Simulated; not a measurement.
# Bi4Sm2Pd2, PBE: a self-consistent calculation at fixed positions

Program: an electronic-structure code (development build), plane waves with its own PAW datasets. The cell is a known structure type with other elements put in, then strained and with its atoms displaced. It was generated, and needn't be a real material.

## Input

Lengths are in Å, energies in eV and positions fractional. Keys for the starting density, mixing and convergence are left out.

```yaml
crystal:
  lattice:
    - [4.599053, 0.006726, 0.02178]
    - [0.006726, 4.532017, -0.006609]
    - [0.046811, -0.014205, 9.431161]
  atoms:
    - { symbol: Bi, position: [0.274581, 0.285345, 0.839618] }
    - { symbol: Bi, position: [0.726705, 0.726021, 0.185609] }
    - { symbol: Sm, position: [0.79522, 0.746728, 0.764169] }
    - { symbol: Sm, position: [0.268942, 0.245342, 0.244758] }
    - { symbol: Bi, position: [0.747707, 0.233164, 0.514147] }
    - { symbol: Bi, position: [0.282713, 0.703369, 0.498933] }
    - { symbol: Pd, position: [0.76006, 0.284002, 0.018079] }
    - { symbol: Pd, position: [0.25956, 0.727397, 0.992703] }
kpoints:
  mp_grid: { grid: [4, 4, 2], shift: [0.0, 0.5, 0.0] }
magnetization:
  spin_polarized: false
scf:
  occupations: { method: fermi_dirac }
  lower_state_search: "off"
hamiltonian:
  pseudopotentials: { kind: paw }
  xc: pbe
basis:
  ecutwfc: 420
```

## Result

- Free energy: -80016.2636 eV per cell, -10002.0330 eV per atom (its zero depends on the PAW datasets)
- Energy extrapolated to zero smearing: -80015.4586 eV per cell
- Valence electrons: 128
- k-points at the start of the run: 16
- Spin: not polarised

Electrons near each atom are the smooth valence density's integral over a sphere (radii in Å: Bi 1.40, Sm 1.40, Pd 1.40). The spheres may overlap, only waves up to 11 Å⁻¹ are summed, and the values aren't ionic charges.

| Atom | Electrons |
|---|---|
| Bi 1 | 13.06 |
| Bi 2 | 13.01 |
| Sm 3 | 13.73 |
| Sm 4 | 13.75 |
| Bi 5 | 12.92 |
| Bi 6 | 12.92 |
| Pd 7 | 17.39 |
| Pd 8 | 17.43 |

Long-wave Fourier components of the smooth valence density, as its integral over the cell times exp(-iG·r), in electrons:

| h k l | d, Å | Re | Im |
|---|---|---|---|
| 0 0 1 | 9.431 | 21.2 | -1.10 |
| 0 0 2 | 4.715 | 15.4 | -0.49 |
| 1 0 0 | 4.599 | -3.79 | -0.15 |
| 0 1 0 | 4.532 | -11.2 | -0.08 |
| 1 0 1 | 4.149 | -1.17 | 3.27 |
| 1 0 -1 | 4.118 | 3.34 | -5.46 |
| 0 1 -1 | 4.090 | 0.47 | 0.54 |
| 0 1 1 | 4.080 | -10.3 | -0.81 |
| 1 0 2 | 3.308 | 15.5 | -2.02 |
| 1 0 -2 | 3.276 | -19.2 | -2.02 |
| 0 1 -2 | 3.272 | -10.3 | -1.27 |
| 0 1 2 | 3.263 | 1.64 | -2.51 |
| 1 1 0 | 3.233 | 6.95 | 3.33 |
| 1 -1 0 | 3.223 | -5.34 | 1.87 |

This state isn't known to be the ground state.
